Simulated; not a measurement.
# Br4, PBE: a self-consistent calculation at fixed positions

Program: an electronic-structure code (development build), plane waves with its own PAW datasets. The cell is a known structure type with other elements put in, then strained and with its atoms displaced. It was generated, and needn't be a real material.

## Input

Lengths are in Å, energies in eV and positions fractional. Keys for the starting density, mixing and convergence are left out.

```yaml
crystal:
  lattice:
    - [-3.205386, -0.193634, 2.077179]
    - [-0.347244, -8.855352, 0.264759]
    - [3.35385, 0.064139, 2.30251]
  atoms:
    - { symbol: Br, position: [0.162447, 0.869804, 0.110286] }
    - { symbol: Br, position: [0.663013, 0.613696, 0.629013] }
    - { symbol: Br, position: [0.744599, 0.12101, 0.859135] }
    - { symbol: Br, position: [0.299324, 0.373128, 0.342438] }
kpoints:
  mp_grid: { grid: [5, 2, 5], shift: [0.5, 0.0, 0.0] }
magnetization:
  spin_polarized: false
scf:
  occupations: { method: methfessel_paxton, width: 0.0303 }
  lower_state_search: "off"
hamiltonian:
  pseudopotentials: { kind: paw }
  xc: pbe
basis:
  ecutwfc: 420
```

## Result

- Free energy: -11132.0365 eV per cell, -2783.0091 eV per atom (its zero depends on the PAW datasets)
- Energy extrapolated to zero smearing: -11132.0365 eV per cell
- Valence electrons: 28
- k-points at the start of the run: 26
- Spin: not polarised

Electrons near each atom are the smooth valence density's integral over a sphere (radii in Å: Br 1.40). The spheres may overlap, only waves up to 11 Å⁻¹ are summed, and the values aren't ionic charges.

| Atom | Electrons |
|---|---|
| Br 1 | 5.83 |
| Br 2 | 5.81 |
| Br 3 | 5.84 |
| Br 4 | 5.81 |

Long-wave Fourier components of the smooth valence density, as its integral over the cell times exp(-iG·r), in electrons:

| h k l | d, Å | Re | Im |
|---|---|---|---|
| 0 1 0 | 8.822 | -0.28 | -0.12 |
| 0 2 0 | 4.411 | 0.51 | 0.04 |
| 0 0 1 | 3.756 | 0.61 | 0.09 |
| 1 0 0 | 3.515 | -1.16 | 0.19 |
| 0 1 1 | 3.466 | 6.27 | 0.79 |
| 0 1 -1 | 3.446 | 6.73 | -0.33 |
| 1 1 0 | 3.377 | 3.36 | 1.47 |
| 1 0 -1 | 3.266 | 11.3 | 1.22 |
| 1 -1 0 | 3.163 | 2.49 | -0.39 |
| 1 1 -1 | 3.147 | 2.27 | 1.02 |
| 1 -1 -1 | 2.985 | -3.19 | 0.29 |
| 0 3 0 | 2.941 | -0.46 | 0.09 |
| 1 2 0 | 2.886 | 9.21 | 2.62 |
| 0 2 1 | 2.871 | 7.33 | 1.22 |

This state isn't known to be the ground state.
